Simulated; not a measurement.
# Th4Zn2, r2SCAN: a self-consistent calculation at fixed positions

Program: an electronic-structure code (development build), plane waves with its own PAW datasets. The cell is strained, with displaced atoms. It was generated, and needn't be a real material.

## Input

Lengths are in Å, energies in eV and positions fractional. Keys for the starting density, mixing and convergence are left out.

```yaml
crystal:
  lattice:
    - [-0.01519, 0.000187, 5.69227]
    - [3.832657, -3.880443, 2.835775]
    - [3.829388, 3.861985, -2.856243]
  atoms:
    - { symbol: Th, position: [0.673264, 0.49534, 0.843108] }
    - { symbol: Th, position: [0.146284, 0.164637, 0.472658] }
    - { symbol: Th, position: [0.343016, 0.491645, 0.154176] }
    - { symbol: Th, position: [0.813434, 0.838964, 0.507893] }
    - { symbol: Zn, position: [0.257808, 0.005863, 0.985585] }
    - { symbol: Zn, position: [0.751895, 0.013648, 0.000265] }
kpoints:
  mp_grid: { grid: [4, 4, 4], shift: [0.5, 0.5, 0.0] }
magnetization:
  spin_polarized: false
scf:
  occupations: { method: gaussian, width: 0.015 }
  lower_state_search: "off"
hamiltonian:
  pseudopotentials: { kind: paw }
  xc: r2scan
basis:
  ecutwfc: 500
```

## Result

- Free energy: -59630.1355 eV per cell, -9938.3559 eV per atom (its zero depends on the PAW datasets)
- Energy extrapolated to zero smearing: -59630.1349 eV per cell
- Valence electrons: 72
- k-points at the start of the run: 32
- Spin: not polarised

Electrons near each atom are the smooth valence density's integral over a sphere (radii in Å: Th 1.40, Zn 1.40). The spheres may overlap, only waves up to 11 Å⁻¹ are summed, and the values aren't ionic charges.

| Atom | Electrons |
|---|---|
| Th 1 | 8.55 |
| Th 2 | 8.55 |
| Th 3 | 8.55 |
| Th 4 | 8.55 |
| Zn 5 | 11.38 |
| Zn 6 | 11.40 |

Long-wave Fourier components of the smooth valence density, as the integral over the cell of the density times exp(-iG·r), in electrons:

| h k l | d, Å | Re | Im |
|---|---|---|---|
| 0 1 0 | 5.459 | 13.3 | -2.11 |
| 0 0 1 | 5.433 | 14.1 | 0.01 |
| 1 0 0 | 4.586 | -0.55 | 1.29 |
| 1 1 -1 | 4.586 | 1.07 | 0.68 |
| 1 0 -1 | 4.581 | -0.94 | -0.64 |
| 1 1 0 | 4.558 | 0.47 | -0.88 |
| 0 1 -1 | 3.871 | 7.77 | -1.89 |
| 0 1 1 | 3.831 | 5.53 | -0.99 |
| 1 -1 0 | 2.961 | 10.1 | 0.62 |
| 1 2 -1 | 2.955 | 10.1 | 0.42 |
| 1 1 -2 | 2.953 | -13.2 | 0.49 |
| 1 -1 -1 | 2.950 | -11.5 | -0.22 |
| 1 0 1 | 2.946 | -10.8 | -0.47 |
| 1 0 -2 | 2.942 | 7.27 | -0.26 |

This state isn't known to be the ground state.
